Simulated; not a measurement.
# Cu2Ce2Sn2, PBE: a self-consistent calculation at fixed positions

Program: an electronic-structure code (development build), plane waves with its own PAW datasets. The cell is a slab in vacuum. It was generated, and needn't be a real material.

## Input

Lengths are in Å, energies in eV and positions fractional. Keys for the starting density, mixing and convergence are left out.

```yaml
crystal:
  lattice:
    - [4.632543, 0.0, 0.0]
    - [0.198488, -7.728334, 0.0]
    - [0.0, 0.0, 16.213987]
  atoms:
    - { symbol: Cu, position: [0.595557, 0.230994, 0.117663] }
    - { symbol: Cu, position: [0.039852, 0.738186, 0.208962] }
    - { symbol: Ce, position: [0.035809, 0.00151, 0.039582] }
    - { symbol: Ce, position: [0.086308, 0.49432, 0.052697] }
    - { symbol: Sn, position: [0.540317, 0.732319, 0.127934] }
    - { symbol: Sn, position: [0.057775, 0.245239, 0.222912] }
kpoints:
  mp_grid: { grid: [4, 3, 1], shift: [0.0, 0.5, 0.0] }
magnetization:
  spin_polarized: false
scf:
  occupations: { method: fermi_dirac }
  lower_state_search: "off"
hamiltonian:
  pseudopotentials: { kind: paw }
  xc: pbe
basis:
  ecutwfc: 420
```

## Result

- Free energy: -38446.3046 eV per cell, -6407.7174 eV per atom (its zero depends on the PAW datasets)
- Energy extrapolated to zero smearing: -38445.9161 eV per cell
- Valence electrons: 90
- k-points at the start of the run: 7
- Spin: not polarised

Electrons near each atom are the smooth valence density's integral over a sphere (radii in Å: Cu 1.40, Ce 1.40, Sn 1.40). The spheres may overlap, only waves up to 11 Å⁻¹ are summed, and the values aren't ionic charges.

| Atom | Electrons |
|---|---|
| Cu 1 | 18.27 |
| Cu 2 | 18.20 |
| Ce 3 | 9.25 |
| Ce 4 | 9.30 |
| Sn 5 | 12.29 |
| Sn 6 | 12.07 |

Long-wave Fourier components of the smooth valence density, as its integral over the cell times exp(-iG·r), in electrons:

| h k l | d, Å | Re | Im |
|---|---|---|---|
| 0 0 1 | 16.214 | 52.5 | -61.0 |
| 0 0 2 | 8.107 | -9.63 | -55.7 |
| 0 1 0 | 7.728 | -0.25 | -0.48 |
| 0 1 1 | 6.976 | 2.35 | -1.31 |
| 0 1 -1 | 6.976 | -1.26 | -3.77 |
| 0 1 2 | 5.594 | 0.68 | -5.53 |
| 0 1 -2 | 5.594 | 2.97 | -7.40 |
| 0 0 3 | 5.405 | -26.0 | -12.6 |
| 1 0 0 | 4.631 | 15.7 | -1.32 |
| 1 0 1 | 4.453 | 0.15 | -10.6 |
| 1 0 -1 | 4.453 | 2.37 | 14.5 |
| 0 1 3 | 4.429 | -7.23 | -4.83 |
| 0 1 -3 | 4.429 | 10.9 | -4.32 |
| 0 0 4 | 4.053 | -4.74 | 5.38 |

This state isn't known to be the ground state.
